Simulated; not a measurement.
# Os8Zr3, r2SCAN: a self-consistent calculation at fixed positions

Program: an electronic-structure code (development build), plane waves with its own PAW datasets. The cell is a crystal's, with a point defect. It was generated, and needn't be a real material.

## Input

Lengths are in Å, energies in eV and positions fractional. Keys for the starting density, mixing and convergence are left out.

```yaml
crystal:
  lattice:
    - [5.428777, 0.147955, 0.038398]
    - [-2.586256, 4.459423, -0.1133]
    - [0.063091, -0.178536, 8.629009]
  atoms:
    - { symbol: Os, position: [0.855823, 0.70873, 0.209806] }
    - { symbol: Os, position: [0.202986, 0.927769, 0.744807] }
    - { symbol: Os, position: [0.328801, 0.096946, 0.254084] }
    - { symbol: Os, position: [0.14414, 0.353828, 0.780864] }
    - { symbol: Os, position: [0.784278, 0.13014, 0.268074] }
    - { symbol: Os, position: [0.66108, 0.877531, 0.757331] }
    - { symbol: Zr, position: [0.275192, 0.637263, 0.072169] }
    - { symbol: Zr, position: [0.702158, 0.37157, 0.565595] }
    - { symbol: Zr, position: [0.670487, 0.338513, 0.907209] }
    - { symbol: Os, position: [0.075386, 0.05868, 0.982011] }
    - { symbol: Os, position: [0.033461, 0.007255, 0.495523] }
kpoints:
  mp_grid: { grid: [4, 4, 2], shift: [0.0, 0.0, 0.5] }
magnetization:
  spin_polarized: false
scf:
  occupations: { method: fermi_dirac, width: 0.0142 }
  lower_state_search: "off"
hamiltonian:
  pseudopotentials: { kind: paw }
  xc: r2scan
basis:
  ecutwfc: 500
```

## Result

- Free energy: -103761.5997 eV per cell, -9432.8727 eV per atom (its zero depends on the PAW datasets)
- Energy extrapolated to zero smearing: -103761.5957 eV per cell
- Valence electrons: 164
- k-points at the start of the run: 16
- Spin: not polarised

Electrons near each atom are the smooth valence density's integral over a sphere (radii in Å: Os 1.40, Zr 1.40). The spheres may overlap, only waves up to 11 Å⁻¹ are summed, and the values aren't ionic charges.

| Atom | Electrons |
|---|---|
| Os 1 | 15.12 |
| Os 2 | 15.38 |
| Os 3 | 15.14 |
| Os 4 | 15.41 |
| Os 5 | 15.00 |
| Os 6 | 14.95 |
| Zr 7 | 10.11 |
| Zr 8 | 9.84 |
| Zr 9 | 10.15 |
| Os 10 | 15.48 |
| Os 11 | 14.89 |

Long-wave Fourier components of the smooth valence density, as its integral over the cell times exp(-iG·r), in electrons:

| h k l | d, Å | Re | Im |
|---|---|---|---|
| 0 0 1 | 8.623 | 13.4 | 7.07 |
| 1 0 0 | 4.770 | 24.6 | -1.23 |
| 1 -1 0 | 4.540 | 16.1 | -11.6 |
| 0 1 0 | 4.525 | 35.7 | -11.7 |
| 0 0 2 | 4.311 | -31.6 | 0.94 |
| 1 0 -1 | 4.188 | -11.0 | -9.46 |
| 1 0 1 | 4.160 | 9.91 | -12.0 |
| 0 1 -1 | 4.078 | -7.98 | 7.56 |
| 1 -1 1 | 4.076 | -13.8 | 7.97 |
| 1 -1 -1 | 3.961 | 11.5 | 4.91 |
| 0 1 1 | 3.939 | -6.18 | -0.37 |
| 1 0 -2 | 3.211 | 9.96 | -4.04 |
| 0 1 -2 | 3.189 | -25.9 | -12.3 |
| 1 0 2 | 3.186 | 7.98 | -2.61 |

This state isn't known to be the ground state.
